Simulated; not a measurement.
# B4COCl6, a composed functional: a self-consistent calculation at fixed positions

Program: an electronic-structure code (development build), plane waves with its own PAW datasets. The cell is a known structure type with other elements put in, at an estimated volume, with no exact symmetry. It was generated, and needn't be a real material.

## Input

Lengths are in Å, energies in eV and positions fractional. Keys for the starting density, mixing and convergence are left out.

```yaml
crystal:
  lattice:
    - [5.54704253, 3.20396043, 2.70183678]
    - [-5.46256521, 3.30123207, 2.39177206]
    - [0.12647807, -6.53509626, 2.58486804]
  atoms:
    - { symbol: B, position: [0.282181, 0.273872, 0.264472] }
    - { symbol: B, position: [0.316735, 0.302219, 0.075541] }
    - { symbol: B, position: [0.049255, 0.304111, 0.303547] }
    - { symbol: B, position: [0.310119, 0.076441, 0.323313] }
    - { symbol: C, position: [0.50618, 0.499522, 0.503454] }
    - { symbol: O, position: [0.650389, 0.655644, 0.643979] }
    - { symbol: Cl, position: [0.107992, 0.128509, 0.794111] }
    - { symbol: Cl, position: [0.795729, 0.123702, 0.121398] }
    - { symbol: Cl, position: [0.120485, 0.808489, 0.129758] }
    - { symbol: Cl, position: [0.541178, 0.543009, 0.083539] }
    - { symbol: Cl, position: [0.079584, 0.539102, 0.545155] }
    - { symbol: Cl, position: [0.543259, 0.077083, 0.532115] }
kpoints:
  mp_grid: { grid: [3, 3, 3], shift: [0.5, 0.5, 0.0] }
magnetization:
  spin_polarized: false
scf:
  occupations: { method: fermi_dirac }
  lower_state_search: "off"
hamiltonian:
  pseudopotentials: { kind: paw }
  xc: { exchange: b88, correlation: vwn5 }
basis:
  ecutwfc: 420
```

## Result

- Free energy: -8090.5611 eV per cell, -674.2134 eV per atom (its zero depends on the PAW datasets)
- Energy extrapolated to zero smearing: -8090.5611 eV per cell
- Valence electrons: 64
- k-points at the start of the run: 14
- Spin: not polarised

Electrons near each atom are the smooth valence density's integral over a sphere (radii in Å: B 1.15, C 1.06, O 0.95, Cl 1.28). The spheres may overlap, only waves up to 11 Å⁻¹ are summed, and the values aren't ionic charges.

| Atom | Electrons |
|---|---|
| B 1 | 3.78 |
| B 2 | 3.26 |
| B 3 | 3.34 |
| B 4 | 3.37 |
| C 5 | 4.87 |
| O 6 | 6.00 |
| Cl 7 | 6.32 |
| Cl 8 | 6.44 |
| Cl 9 | 6.41 |
| Cl 10 | 6.27 |
| Cl 11 | 6.32 |
| Cl 12 | 6.29 |

Long-wave Fourier components of the smooth valence density, as its integral over the cell times exp(-iG·r), in electrons:

| h k l | d, Å | Re | Im |
|---|---|---|---|
| 1 0 0 | 6.106 | -2.30 | -4.82 |
| 0 0 1 | 6.057 | -3.09 | -6.30 |
| 0 1 0 | 5.859 | -2.05 | -5.96 |
| 0 1 -1 | 5.654 | 8.70 | 0.03 |
| 1 0 -1 | 5.569 | 8.86 | -0.95 |
| 1 -1 0 | 5.498 | 8.89 | 0.48 |
| 1 -1 1 | 4.186 | 6.30 | 3.96 |
| 1 1 -1 | 4.112 | 7.59 | 4.21 |
| 1 -1 -1 | 3.965 | 8.43 | -3.59 |
| 1 0 1 | 3.630 | 1.17 | -0.76 |
| 1 1 0 | 3.562 | 1.26 | -1.80 |
| 0 1 1 | 3.503 | 0.89 | -2.21 |
| 0 1 -2 | 3.372 | -14.0 | -1.54 |
| 2 -1 0 | 3.321 | -14.1 | 1.56 |

This state isn't known to be the ground state.
